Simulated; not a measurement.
# Ti2O4, r2SCAN0: a self-consistent calculation at fixed positions

Program: an electronic-structure code (development build), plane waves with its own PAW datasets. The cell is strained, with displaced atoms. It was generated, and needn't be a real material.

## Input

Lengths are in Å, energies in eV and positions fractional. Keys for the starting density, mixing and convergence are left out.

```yaml
crystal:
  lattice:
    - [4.644434, -0.088487, 0.000341]
    - [-0.088487, 4.571931, -0.018315]
    - [0.00022, -0.011801, 2.953272]
  atoms:
    - { symbol: Ti, position: [0.001954, 0.943709, 0.009203], spin: 1.0 }
    - { symbol: Ti, position: [0.4891, 0.51659, 0.504972], spin: 1.0 }
    - { symbol: O, position: [0.275147, 0.243173, 0.077188], spin: 0.0 }
    - { symbol: O, position: [0.22283, 0.764101, 0.523618], spin: 0.0 }
    - { symbol: O, position: [0.685838, 0.736294, 0.913154], spin: 0.0 }
    - { symbol: O, position: [0.838904, 0.157234, 0.537872], spin: 0.0 }
kpoints:
  mp_grid: { grid: [2, 2, 4], shift: [0, 0, 0] }
magnetization:
  spin_polarized: true
scf:
  occupations: { method: fermi_dirac }
hamiltonian:
  pseudopotentials: { kind: paw }
  xc: r2scan0
basis:
  ecutwfc: 500
```

## Result

The hybrid ran on the mesh above. Its free energy and density were then corrected to a 4×4×6 mesh, by adding the change that an r2SCAN run showed between the two meshes.

- Free energy: -7285.5022 eV per cell, -1214.2504 eV per atom (its zero depends on the PAW datasets)
- Valence electrons: 48
- k-points at the start of the run: 12
- Spin: collinear, with every site's spin moment under 0.01 μB

Electrons near each atom are the smooth valence density's integral over a sphere (radii in Å: Ti 1.40, O 0.95). The spheres may overlap, only waves up to 11 Å⁻¹ are summed, and the values aren't ionic charges.

| Atom | Electrons |
|---|---|
| Ti 1 | 12.55 |
| Ti 2 | 11.99 |
| O 3 | 5.78 |
| O 4 | 5.94 |
| O 5 | 5.95 |
| O 6 | 5.78 |

Long-wave Fourier components of the smooth valence density, as its integral over the cell times exp(-iG·r), in electrons:

| h k l | d, Å | Re | Im |
|---|---|---|---|
| 1 0 0 | 4.642 | 0.88 | -1.86 |
| 0 1 0 | 4.569 | 2.80 | 4.77 |
| 1 -1 0 | 3.321 | 17.1 | 2.39 |
| 1 1 0 | 3.196 | 14.8 | 1.04 |
| 0 0 1 | 2.953 | -1.01 | 1.82 |
| 1 0 -1 | 2.492 | 11.4 | 1.10 |
| 1 0 1 | 2.492 | 3.50 | 0.21 |
| 0 1 -1 | 2.489 | 12.7 | 0.85 |
| 0 1 1 | 2.471 | 5.37 | 0.41 |
| 2 0 0 | 2.321 | 0.13 | 1.22 |
| 0 2 0 | 2.285 | -2.46 | -1.21 |
| 1 -1 1 | 2.213 | 8.74 | -5.60 |
| 1 -1 -1 | 2.200 | 11.9 | -3.94 |
| 1 1 -1 | 2.175 | -13.8 | -0.67 |

This state isn't known to be the ground state. A hybrid can settle in a wrong state on a partly filled d or f shell, so these values are doubtful.
